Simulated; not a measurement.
# Tb2H4TiNaS2, a composed functional: a self-consistent calculation at fixed positions

Program: an electronic-structure code (development build), plane waves with its own PAW datasets. The cell is a stack of two films. It was generated, and needn't be a real material.

## Input

Lengths are in Å, energies in eV and positions fractional. Keys for the starting density, mixing and convergence are left out.

```yaml
crystal:
  lattice:
    - [3.503503, 0.000896, -0.000372]
    - [1.752526, 3.033515, -0.000763]
    - [-0.001386, -0.002481, 13.040647]
  atoms:
    - { symbol: Tb, position: [0.585362, 0.302027, 0.112958] }
    - { symbol: Tb, position: [0.954024, 0.651529, 0.373232] }
    - { symbol: H, position: [0.911823, 0.634948, 0.17105] }
    - { symbol: H, position: [0.180081, 0.046316, 0.429842] }
    - { symbol: H, position: [0.164699, 0.08137, 0.077899] }
    - { symbol: H, position: [0.560721, 0.287823, 0.28736] }
    - { symbol: Ti, position: [0.124962, 0.459072, 0.818335] }
    - { symbol: Na, position: [0.691869, 0.16545, 0.582088] }
    - { symbol: S, position: [0.394083, 0.732854, 0.731753] }
    - { symbol: S, position: [0.718169, 0.17104, 0.915938] }
kpoints:
  mp_grid: { grid: [6, 6, 2], shift: [0.0, 0.0, 0.5] }
magnetization:
  spin_polarized: false
scf:
  occupations: { method: fermi_dirac, width: 0.0109 }
  lower_state_search: standard
hamiltonian:
  pseudopotentials: { kind: paw }
  xc: { exchange: r2scan, correlation: pbe }
basis:
  ecutwfc: 500
```

## Result

- Free energy: -25775.8801 eV per cell, -2577.5880 eV per atom (its zero depends on the PAW datasets)
- Energy extrapolated to zero smearing: -25775.8789 eV per cell
- Valence electrons: 75
- k-points at the start of the run: 36
- Spin: not polarised

Electrons near each atom are the smooth valence density's integral over a sphere (radii in Å: Tb 1.40, H 0.66, Ti 1.40, Na 1.40, S 1.32). The spheres may overlap, only waves up to 11 Å⁻¹ are summed, and the values aren't ionic charges.

| Atom | Electrons |
|---|---|
| Tb 1 | 16.98 |
| Tb 2 | 16.88 |
| H 3 | 0.72 |
| H 4 | 0.72 |
| H 5 | 0.78 |
| H 6 | 0.69 |
| Ti 7 | 11.62 |
| Na 8 | 8.36 |
| S 9 | 5.84 |
| S 10 | 5.68 |

Long-wave Fourier components of the smooth valence density, as its integral over the cell times exp(-iG·r), in electrons:

| h k l | d, Å | Re | Im |
|---|---|---|---|
| 0 0 1 | 13.041 | 2.82 | -4.33 |
| 0 0 2 | 6.520 | -3.22 | 4.01 |
| 0 0 3 | 4.347 | -5.13 | -18.0 |
| 0 0 4 | 3.260 | -27.7 | -13.7 |
| 1 1 0 | 3.034 | 1.49 | 22.7 |
| 1 0 0 | 3.033 | 1.82 | 10.5 |
| 0 1 0 | 3.033 | -12.4 | -9.76 |
| 1 1 -1 | 2.956 | 2.59 | -0.78 |
| 1 1 1 | 2.955 | 12.7 | -0.37 |
| 0 1 -1 | 2.954 | -5.21 | -15.2 |
| 1 0 1 | 2.954 | -2.52 | -3.29 |
| 1 0 -1 | 2.954 | -18.7 | -2.26 |
| 0 1 1 | 2.954 | -0.99 | -9.82 |
| 1 1 -2 | 2.752 | 6.54 | 24.4 |

This state isn't known to be the ground state.
